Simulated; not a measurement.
# Zn2V4O8, a composed functional +U: a self-consistent calculation at fixed positions

Program: an electronic-structure code (development build), plane waves with its own PAW datasets. The cell is a known structure type with other elements put in, then strained and with its atoms displaced. It was generated, and needn't be a real material.

## Input

Lengths are in Å, energies in eV and positions fractional. Keys for the starting density, mixing and convergence are left out.

```yaml
crystal:
  lattice:
    - [-0.158729, 4.181813, 4.156288]
    - [4.179997, -0.123635, 4.121193]
    - [4.220151, 4.186872, -0.163788]
  atoms:
    - { symbol: Zn, position: [0.003438, 0.991262, 0.002989] }
    - { symbol: Zn, position: [0.251826, 0.258143, 0.252499] }
    - { symbol: V, position: [0.628386, 0.622887, 0.628556] }
    - { symbol: V, position: [0.126882, 0.631185, 0.613556] }
    - { symbol: V, position: [0.624384, 0.62342, 0.133534] }
    - { symbol: V, position: [0.629922, 0.126386, 0.626583] }
    - { symbol: O, position: [0.383218, 0.370821, 0.392842] }
    - { symbol: O, position: [0.395744, 0.873131, 0.862485] }
    - { symbol: O, position: [0.386993, 0.384957, 0.847569] }
    - { symbol: O, position: [0.868846, 0.39431, 0.871426] }
    - { symbol: O, position: [0.84851, 0.383034, 0.391343] }
    - { symbol: O, position: [0.857678, 0.866933, 0.862604] }
    - { symbol: O, position: [0.388196, 0.843932, 0.387557] }
    - { symbol: O, position: [0.872179, 0.871725, 0.400646] }
kpoints:
  mp_grid: { grid: [4, 4, 4], shift: [0.5, 0.0, 0.5] }
magnetization:
  spin_polarized: false
scf:
  occupations: { method: fermi_dirac, width: 0.1103 }
  lower_state_search: "off"
hamiltonian:
  pseudopotentials: { kind: paw }
  xc: { exchange: pbe, correlation: lyp }
  hubbard:
    projectors: all-electron-ortho-atomic
    sites: [{ species: V, l: d, u_eff: 2.05 }]
basis:
  ecutwfc: 420
```

## Result

- Free energy: -22836.2036 eV per cell, -1631.1574 eV per atom (its zero depends on the PAW datasets)
- Energy extrapolated to zero smearing: -22835.9310 eV per cell
- Valence electrons: 124
- k-points at the start of the run: 32
- Spin: not polarised

Electrons near each atom are the smooth valence density's integral over a sphere (radii in Å: Zn 1.40, V 1.40, O 0.95). The spheres may overlap, only waves up to 11 Å⁻¹ are summed, and the values aren't ionic charges.

| Atom | Electrons |
|---|---|
| Zn 1 | 11.81 |
| Zn 2 | 11.87 |
| V 3 | 12.67 |
| V 4 | 12.59 |
| V 5 | 12.51 |
| V 6 | 12.72 |
| O 7 | 5.78 |
| O 8 | 5.72 |
| O 9 | 5.72 |
| O 10 | 5.72 |
| O 11 | 5.74 |
| O 12 | 5.77 |
| O 13 | 5.74 |
| O 14 | 5.74 |

Eigenvalues of the Hubbard occupation matrices (for one spin):

- V 3 3d: 0.23 0.23 0.36 0.36 0.52
- V 4 3d: 0.21 0.22 0.31 0.36 0.59
- V 5 3d: 0.20 0.22 0.32 0.35 0.61
- V 6 3d: 0.22 0.24 0.32 0.34 0.57

Long-wave Fourier components of the smooth valence density, as the integral over the cell of the density times exp(-iG·r), in electrons:

| h k l | d, Å | Re | Im |
|---|---|---|---|
| 0 0 1 | 4.985 | -8.76 | 7.11 |
| 1 0 0 | 4.975 | -7.30 | 7.46 |
| 0 1 0 | 4.922 | -7.21 | 7.26 |
| 1 1 1 | 4.734 | -6.72 | -6.94 |
| 0 1 1 | 4.275 | 0.92 | 0.96 |
| 1 0 1 | 4.243 | -0.72 | -0.31 |
| 1 1 0 | 4.216 | 0.93 | 0.85 |
| 1 0 -1 | 3.075 | 17.5 | 0.58 |
| 1 -1 0 | 3.056 | 17.3 | -0.67 |
| 0 1 -1 | 3.039 | 17.2 | -0.76 |
| 1 1 2 | 2.969 | 17.3 | 0.12 |
| 2 1 1 | 2.945 | 17.1 | -3.11 |
| 1 2 1 | 2.933 | 16.9 | -2.12 |
| 1 -1 -1 | 2.620 | 17.2 | 17.4 |

This state isn't known to be the ground state.
